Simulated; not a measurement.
# N4Gd2Li2, r2SCAN: a self-consistent calculation at fixed positions

Program: an electronic-structure code (development build), plane waves with its own PAW datasets. The cell is a known structure type with other elements put in, at an estimated volume. It was generated, and needn't be a real material.

## Input

Lengths are in Å, energies in eV and positions fractional. Keys for the starting density, mixing and convergence are left out.

```yaml
crystal:
  lattice:
    - [0.0, 4.50290055, 0.0]
    - [4.50290055, 0.0, 0.0]
    - [2.25145028, 2.25145028, -5.08147498]
  atoms:
    - { symbol: "N", position: [0.219, 0.219, 0.562] }
    - { symbol: "N", position: [0.969, 0.469, 0.062] }
    - { symbol: "N", position: [0.531, 0.031, 0.938] }
    - { symbol: "N", position: [0.781, 0.781, 0.438] }
    - { symbol: Gd, position: [0.0, 0.0, 0.0], spin: 7.0 }
    - { symbol: Gd, position: [0.75, 0.25, 0.5], spin: 7.0 }
    - { symbol: Li, position: [0.5, 0.5, 0.0] }
    - { symbol: Li, position: [0.25, 0.75, 0.5] }
kpoints:
  mp_grid: { grid: [5, 5, 4], shift: [0.5, 0.5, 0.5] }
magnetization:
  spin_polarized: true
scf:
  occupations: { method: fermi_dirac, width: 0.0242 }
hamiltonian:
  pseudopotentials: { kind: paw }
  xc: r2scan
basis:
  ecutwfc: 500
```

## Result

- Free energy: -20645.6965 eV per cell, -2580.7121 eV per atom (its zero depends on the PAW datasets)
- Energy extrapolated to zero smearing: -20645.6939 eV per cell
- Valence electrons: 62
- k-points at the start of the run: 30
- Spin: collinear
- Total spin moment of the cell: about 10.0 μB

Electrons near each atom are the smooth valence density's integral over a sphere (radii in Å: N 1.02, Gd 1.40, Li 1.40). The spheres may overlap, only waves up to 11 Å⁻¹ are summed, and the values aren't ionic charges. The spin moments are the program's own, from other spheres that don't overlap.

| Atom | Electrons | Spin moment, μB |
|---|---|---|
| N 1 | 4.76 | -0.83 |
| N 2 | 4.76 | -0.83 |
| N 3 | 4.76 | -0.83 |
| N 4 | 4.76 | -0.83 |
| Gd 5 | 16.21 | 6.62 |
| Gd 6 | 16.21 | 6.62 |
| Li 7 | 2.82 | 0.00 |
| Li 8 | 2.82 | 0.00 |

Long-wave Fourier components of the smooth valence density, as its integral over the cell times exp(-iG·r), in electrons:

| h k l | d, Å | Re | Im |
|---|---|---|---|
| 0 1 0 | 4.117 | 12.5 | -12.5 |
| 1 0 0 | 4.117 | 12.5 | 12.5 |
| 0 1 1 | 4.117 | 12.5 | 12.5 |
| 1 0 1 | 4.117 | 12.5 | -12.5 |
| 0 1 2 | 2.707 | 4.23 | -4.23 |
| 0 1 -1 | 2.707 | 4.23 | 4.23 |
| 1 0 2 | 2.707 | 4.23 | 4.23 |
| 1 0 -1 | 2.707 | 4.23 | -4.23 |
| 1 1 0 | 2.698 | 10.9 | 0.00 |
| 1 1 2 | 2.698 | 10.9 | 0.00 |
| 1 -1 1 | 2.698 | 10.9 | 0.00 |
| 1 -1 -1 | 2.698 | 10.9 | 0.00 |
| 0 0 2 | 2.541 | 29.6 | 0.00 |
| 0 2 1 | 2.252 | 28.5 | 0.00 |

This state isn't known to be the ground state.
